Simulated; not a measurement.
# Li4S2F8, r2SCAN: a self-consistent calculation at fixed positions

Program: an electronic-structure code (development build), plane waves with its own PAW datasets. The cell is a known structure type with other elements put in, at an estimated volume. It was generated, and needn't be a real material.

## Input

Lengths are in Å, energies in eV and positions fractional. Keys for the starting density, mixing and convergence are left out.

```yaml
crystal:
  lattice:
    - [2.793584, 4.145691, 0.0]
    - [2.793584, -4.145691, 0.0]
    - [0.0, 0.0, -6.302131]
  atoms:
    - { symbol: Li, position: [0.5, 0.5, 0.0] }
    - { symbol: Li, position: [0.5, 0.5, 0.5] }
    - { symbol: Li, position: [0.195, 0.805, 0.75] }
    - { symbol: Li, position: [0.805, 0.195, 0.25] }
    - { symbol: S, position: [0.857, 0.143, 0.75] }
    - { symbol: S, position: [0.143, 0.857, 0.25] }
    - { symbol: F, position: [0.246, 0.754, 0.4425] }
    - { symbol: F, position: [0.754, 0.246, 0.9425] }
    - { symbol: F, position: [0.754, 0.246, 0.5575] }
    - { symbol: F, position: [0.246, 0.754, 0.0575] }
    - { symbol: F, position: [0.7354, 0.8134, 0.75] }
    - { symbol: F, position: [0.2646, 0.1866, 0.25] }
    - { symbol: F, position: [0.8134, 0.7354, 0.25] }
    - { symbol: F, position: [0.1866, 0.2646, 0.75] }
kpoints:
  mp_grid: { grid: [4, 4, 3], shift: [0.0, 0.0, 0.0] }
magnetization:
  spin_polarized: false
scf:
  occupations: { method: fermi_dirac }
  lower_state_search: "off"
hamiltonian:
  pseudopotentials: { kind: paw }
  xc: r2scan
basis:
  ecutwfc: 500
```

## Result

- Free energy: -9082.1872 eV per cell, -648.7277 eV per atom (its zero depends on the PAW datasets)
- Energy extrapolated to zero smearing: -9082.0415 eV per cell
- Valence electrons: 80
- k-points at the start of the run: 14
- Spin: not polarised

Electrons near each atom are the smooth valence density's integral over a sphere (radii in Å: Li 1.40, S 1.32, F 0.96). The spheres may overlap, only waves up to 11 Å⁻¹ are summed, and the values aren't ionic charges.

| Atom | Electrons |
|---|---|
| Li 1 | 2.81 |
| Li 2 | 2.81 |
| Li 3 | 2.97 |
| Li 4 | 2.97 |
| S 5 | 10.39 |
| S 6 | 10.39 |
| F 7 | 7.00 |
| F 8 | 7.00 |
| F 9 | 7.00 |
| F 10 | 7.00 |
| F 11 | 6.96 |
| F 12 | 6.96 |
| F 13 | 6.96 |
| F 14 | 6.96 |

Long-wave Fourier components of the smooth valence density, as its integral over the cell times exp(-iG·r), in electrons:

| h k l | d, Å | Re | Im |
|---|---|---|---|
| 0 1 0 | 4.633 | 6.37 | 0.00 |
| 1 0 0 | 4.633 | 6.37 | 0.00 |
| 1 -1 0 | 4.146 | -3.44 | 0.00 |
| 0 1 1 | 3.733 | 10.4 | 0.00 |
| 0 1 -1 | 3.733 | -10.4 | 0.00 |
| 1 0 1 | 3.733 | -10.4 | 0.00 |
| 1 0 -1 | 3.733 | 10.4 | 0.00 |
| 1 -1 1 | 3.463 | -14.5 | 0.00 |
| 1 -1 -1 | 3.463 | 14.5 | 0.00 |
| 0 0 2 | 3.151 | -10.9 | 0.00 |
| 1 1 0 | 2.794 | 12.2 | 0.00 |
| 0 1 2 | 2.606 | -9.28 | 0.00 |
| 0 1 -2 | 2.606 | -9.28 | 0.00 |
| 1 0 2 | 2.606 | -9.28 | 0.00 |

This state isn't known to be the ground state.
